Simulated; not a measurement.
# BeAuMg, r2SCAN: a self-consistent calculation at fixed positions

Program: an electronic-structure code (development build), plane waves with its own PAW datasets. The cell is a known structure type with other elements put in, then strained and with its atoms displaced. It was generated, and needn't be a real material.

## Input

Lengths are in Å, energies in eV and positions fractional. Keys for the starting density, mixing and convergence are left out.

```yaml
crystal:
  lattice:
    - [-0.002878, 2.846279, 2.868048]
    - [2.769165, 0.012047, 2.853123]
    - [2.778912, 2.841102, 0.0023]
  atoms:
    - { symbol: Be, position: [0.995639, 0.046719, 0.024863] }
    - { symbol: Au, position: [0.27065, 0.214658, 0.268462] }
    - { symbol: Mg, position: [0.477901, 0.570353, 0.505571] }
kpoints:
  mp_grid: { grid: [6, 6, 6], shift: [0.5, 0.5, 0.0] }
magnetization:
  spin_polarized: false
scf:
  occupations: { method: gaussian, width: 0.0181 }
  lower_state_search: "off"
hamiltonian:
  pseudopotentials: { kind: paw }
  xc: r2scan
basis:
  ecutwfc: 500
```

## Result

- Free energy: -15182.0755 eV per cell, -5060.6918 eV per atom (its zero depends on the PAW datasets)
- Energy extrapolated to zero smearing: -15182.0753 eV per cell
- Valence electrons: 31
- k-points at the start of the run: 108
- Spin: not polarised

Electrons near each atom are the smooth valence density's integral over a sphere (radii in Å: Be 1.31, Au 1.40, Mg 1.40). The spheres may overlap, only waves up to 11 Å⁻¹ are summed, and the values aren't ionic charges.

| Atom | Electrons |
|---|---|
| Be 1 | 1.99 |
| Au 2 | 18.33 |
| Mg 3 | 9.88 |

Long-wave Fourier components of the smooth valence density, as its integral over the cell times exp(-iG·r), in electrons:

| h k l | d, Å | Re | Im |
|---|---|---|---|
| 1 0 0 | 3.269 | -8.29 | -13.5 |
| 1 1 1 | 3.264 | -6.11 | 14.7 |
| 0 0 1 | 3.261 | -8.16 | -12.3 |
| 0 1 0 | 3.246 | -3.17 | -9.23 |
| 1 1 0 | 2.859 | -4.10 | -3.27 |
| 1 0 1 | 2.838 | -3.45 | 3.38 |
| 0 1 1 | 2.776 | -4.37 | -4.53 |
| 2 1 1 | 2.020 | 12.7 | -2.24 |
| 0 1 -1 | 2.008 | 11.9 | 0.05 |
| 1 0 -1 | 1.996 | 12.6 | 0.90 |
| 1 2 1 | 1.987 | 10.8 | -2.67 |
| 1 1 2 | 1.987 | 12.2 | -3.06 |
| 1 -1 0 | 1.982 | 11.2 | 0.77 |
| 2 1 0 | 1.723 | -5.04 | 6.09 |

This state isn't known to be the ground state.
